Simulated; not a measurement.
# As6NaYRb2, a composed functional: a self-consistent calculation at fixed positions

Program: an electronic-structure code (development build), plane waves with its own PAW datasets. The cell is a known structure type with other elements put in, at an estimated volume. It was generated, and needn't be a real material.

## Input

Lengths are in Å, energies in eV and positions fractional. Keys for the starting density, mixing and convergence are left out.

```yaml
crystal:
  lattice:
    - [0.0, 4.933317, 4.933317]
    - [4.933317, 0.0, 4.933317]
    - [4.933317, 4.933317, 0.0]
  atoms:
    - { symbol: As, position: [0.756, 0.244, 0.244] }
    - { symbol: As, position: [0.244, 0.756, 0.244] }
    - { symbol: As, position: [0.244, 0.756, 0.756] }
    - { symbol: As, position: [0.756, 0.244, 0.756] }
    - { symbol: As, position: [0.244, 0.244, 0.756] }
    - { symbol: As, position: [0.756, 0.756, 0.244] }
    - { symbol: Na, position: [0.5, 0.5, 0.5] }
    - { symbol: "Y", position: [0.0, 0.0, 0.0] }
    - { symbol: Rb, position: [0.25, 0.25, 0.25] }
    - { symbol: Rb, position: [0.75, 0.75, 0.75] }
kpoints:
  mp_grid: { grid: [3, 3, 3], shift: [0.0, 0.0, 0.0] }
magnetization:
  spin_polarized: false
scf:
  occupations: { method: fermi_dirac }
  lower_state_search: "off"
hamiltonian:
  pseudopotentials: { kind: paw }
  xc: { exchange: r2scan, correlation: pbe }
basis:
  ecutwfc: 500
```

## Result

- Free energy: -41081.5913 eV per cell, -4108.1591 eV per atom (its zero depends on the PAW datasets)
- Energy extrapolated to zero smearing: -41081.4794 eV per cell
- Valence electrons: 128
- k-points at the start of the run: 4
- Spin: not polarised

Electrons near each atom are the smooth valence density's integral over a sphere (radii in Å: As 1.40, Na 1.40, Y 1.40, Rb 1.40). The spheres may overlap, only waves up to 11 Å⁻¹ are summed, and the values aren't ionic charges.

| Atom | Electrons |
|---|---|
| As 1 | 13.95 |
| As 2 | 13.95 |
| As 3 | 13.95 |
| As 4 | 13.95 |
| As 5 | 13.95 |
| As 6 | 13.95 |
| Na 7 | 8.93 |
| Y 8 | 10.02 |
| Rb 9 | 7.49 |
| Rb 10 | 7.49 |

Long-wave Fourier components of the smooth valence density, as its integral over the cell times exp(-iG·r), in electrons:

| h k l | d, Å | Re | Im |
|---|---|---|---|
| 0 0 1 | 5.697 | 3.69 | 0.00 |
| 0 1 0 | 5.697 | 3.69 | 0.00 |
| 1 0 0 | 5.697 | 3.69 | 0.00 |
| 1 1 1 | 5.697 | 3.69 | 0.00 |
| 0 1 1 | 4.933 | 28.5 | 0.00 |
| 1 0 1 | 4.933 | 28.5 | 0.00 |
| 1 1 0 | 4.933 | 28.5 | 0.00 |
| 1 2 1 | 3.488 | 1.41 | 0.00 |
| 2 1 1 | 3.488 | 1.41 | 0.00 |
| 0 1 -1 | 3.488 | 1.41 | 0.00 |
| 1 0 -1 | 3.488 | 1.41 | 0.00 |
| 1 1 2 | 3.488 | 1.41 | 0.00 |
| 1 -1 0 | 3.488 | 1.41 | 0.00 |
| 0 1 2 | 2.975 | -2.12 | 0.00 |

This state isn't known to be the ground state.
